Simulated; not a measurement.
# FeSnCu2Se4, r2SCAN: a self-consistent calculation at fixed positions

Program: an electronic-structure code (development build), plane waves with its own PAW datasets. The cell is a known structure type with other elements put in, at an estimated volume. It was generated, and needn't be a real material.

## Input

Lengths are in Å, energies in eV and positions fractional. Keys for the starting density, mixing and convergence are left out.

```yaml
crystal:
  lattice:
    - [0.0, 5.70501317, 0.0]
    - [5.70501317, 0.0, 0.0]
    - [2.85250609, 2.85250609, -5.60313749]
  atoms:
    - { symbol: Fe, position: [0.0, 0.0, 0.0] }
    - { symbol: Sn, position: [0.5, 0.5, 0.0] }
    - { symbol: Cu, position: [0.25, 0.75, 0.5] }
    - { symbol: Cu, position: [0.75, 0.25, 0.5] }
    - { symbol: Se, position: [0.377, 0.377, 0.736] }
    - { symbol: Se, position: [0.623, 0.113, 0.264] }
    - { symbol: Se, position: [0.887, 0.887, 0.736] }
    - { symbol: Se, position: [0.113, 0.623, 0.264] }
kpoints:
  mp_grid: { grid: [4, 4, 3], shift: [0.5, 0.5, 0.5] }
magnetization:
  spin_polarized: false
scf:
  occupations: { method: methfessel_paxton, width: 0.0206 }
  lower_state_search: "off"
hamiltonian:
  pseudopotentials: { kind: paw }
  xc: r2scan
basis:
  ecutwfc: 500
```

## Result

- Free energy: -45699.9287 eV per cell, -5712.4911 eV per atom (its zero depends on the PAW datasets)
- Energy extrapolated to zero smearing: -45699.9288 eV per cell
- Valence electrons: 132
- k-points at the start of the run: 16
- Spin: not polarised

Electrons near each atom are the smooth valence density's integral over a sphere (radii in Å: Fe 1.40, Sn 1.40, Cu 1.40, Se 1.40). The spheres may overlap, only waves up to 11 Å⁻¹ are summed, and the values aren't ionic charges.

| Atom | Electrons |
|---|---|
| Fe 1 | 15.40 |
| Sn 2 | 12.33 |
| Cu 3 | 18.57 |
| Cu 4 | 18.57 |
| Se 5 | 15.14 |
| Se 6 | 15.14 |
| Se 7 | 15.14 |
| Se 8 | 15.14 |

Long-wave Fourier components of the smooth valence density, as its integral over the cell times exp(-iG·r), in electrons:

| h k l | d, Å | Re | Im |
|---|---|---|---|
| 0 0 1 | 5.603 | -14.0 | 0.00 |
| 0 1 0 | 5.084 | 4.07 | 0.00 |
| 0 1 1 | 5.084 | 4.07 | 0.00 |
| 1 0 0 | 5.084 | 4.07 | 0.00 |
| 1 0 1 | 5.084 | 4.07 | 0.00 |
| 1 1 1 | 4.034 | -9.47 | 0.00 |
| 1 -1 0 | 4.034 | -9.47 | 0.00 |
| 1 1 0 | 3.274 | 50.9 | 45.7 |
| 1 1 2 | 3.274 | 50.9 | -45.7 |
| 1 -1 1 | 3.274 | 50.9 | 45.7 |
| 1 -1 -1 | 3.274 | 50.9 | -45.7 |
| 0 1 2 | 3.125 | 2.23 | 0.00 |
| 0 1 -1 | 3.125 | 2.23 | 0.00 |
| 1 0 2 | 3.125 | 2.23 | 0.00 |

This state isn't known to be the ground state.
